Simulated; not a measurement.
# N2Be2, RPBE: a self-consistent calculation at fixed positions

Program: an electronic-structure code (development build), plane waves with its own PAW datasets. The cell is a crystal's, with a point defect. It was generated, and needn't be a real material.

## Input

Lengths are in Å, energies in eV and positions fractional. Keys for the starting density, mixing and convergence are left out.

```yaml
crystal:
  lattice:
    - [1.45377, 2.498828, -0.058985]
    - [-1.509606, 2.531065, -0.066566]
    - [0.013051, -0.124797, 5.144592]
  atoms:
    - { symbol: "N", position: [0.355583, 0.340273, 0.276106] }
    - { symbol: "N", position: [0.64977, 0.684698, 0.71453] }
    - { symbol: Be, position: [0.313539, 0.33208, 0.628575] }
    - { symbol: Be, position: [0.667706, 0.682536, 0.38268] }
kpoints:
  mp_grid: { grid: [7, 7, 4], shift: [0.5, 0.0, 0.5] }
magnetization:
  spin_polarized: false
scf:
  occupations: { method: methfessel_paxton, width: 0.0273 }
  lower_state_search: "off"
hamiltonian:
  pseudopotentials: { kind: paw }
  xc: rpbe
basis:
  ecutwfc: 420
```

## Result

- Free energy: -957.4537 eV per cell, -239.3634 eV per atom (its zero depends on the PAW datasets)
- Energy extrapolated to zero smearing: -957.4537 eV per cell
- Valence electrons: 14
- k-points at the start of the run: 98
- Spin: not polarised

Electrons near each atom are the smooth valence density's integral over a sphere (radii in Å: N 1.02, Be 1.31). The spheres may overlap, only waves up to 11 Å⁻¹ are summed, and the values aren't ionic charges.

| Atom | Electrons |
|---|---|
| N 1 | 4.73 |
| N 2 | 4.83 |
| Be 3 | 3.45 |
| Be 4 | 3.52 |

Long-wave Fourier components of the smooth valence density, as its integral over the cell times exp(-iG·r), in electrons:

| h k l | d, Å | Re | Im |
|---|---|---|---|
| 0 0 1 | 5.140 | -3.49 | 0.03 |
| 0 1 0 | 2.577 | -3.05 | 0.27 |
| 0 0 2 | 2.570 | -5.33 | -0.34 |
| 1 0 0 | 2.528 | -3.74 | 0.07 |
| 1 1 0 | 2.512 | -2.74 | 0.17 |
| 0 1 -1 | 2.331 | 4.81 | -0.53 |
| 1 1 -1 | 2.302 | -3.54 | 0.56 |
| 1 0 -1 | 2.288 | 4.43 | -0.22 |
| 0 1 1 | 2.277 | -3.41 | 0.14 |
| 1 0 1 | 2.250 | -2.84 | -0.04 |
| 1 1 1 | 2.215 | 4.73 | -0.34 |
| 0 1 -2 | 1.847 | 0.32 | -0.04 |
| 1 1 -2 | 1.842 | 2.40 | -0.41 |
| 1 0 -2 | 1.821 | 0.82 | -0.05 |

This state isn't known to be the ground state.
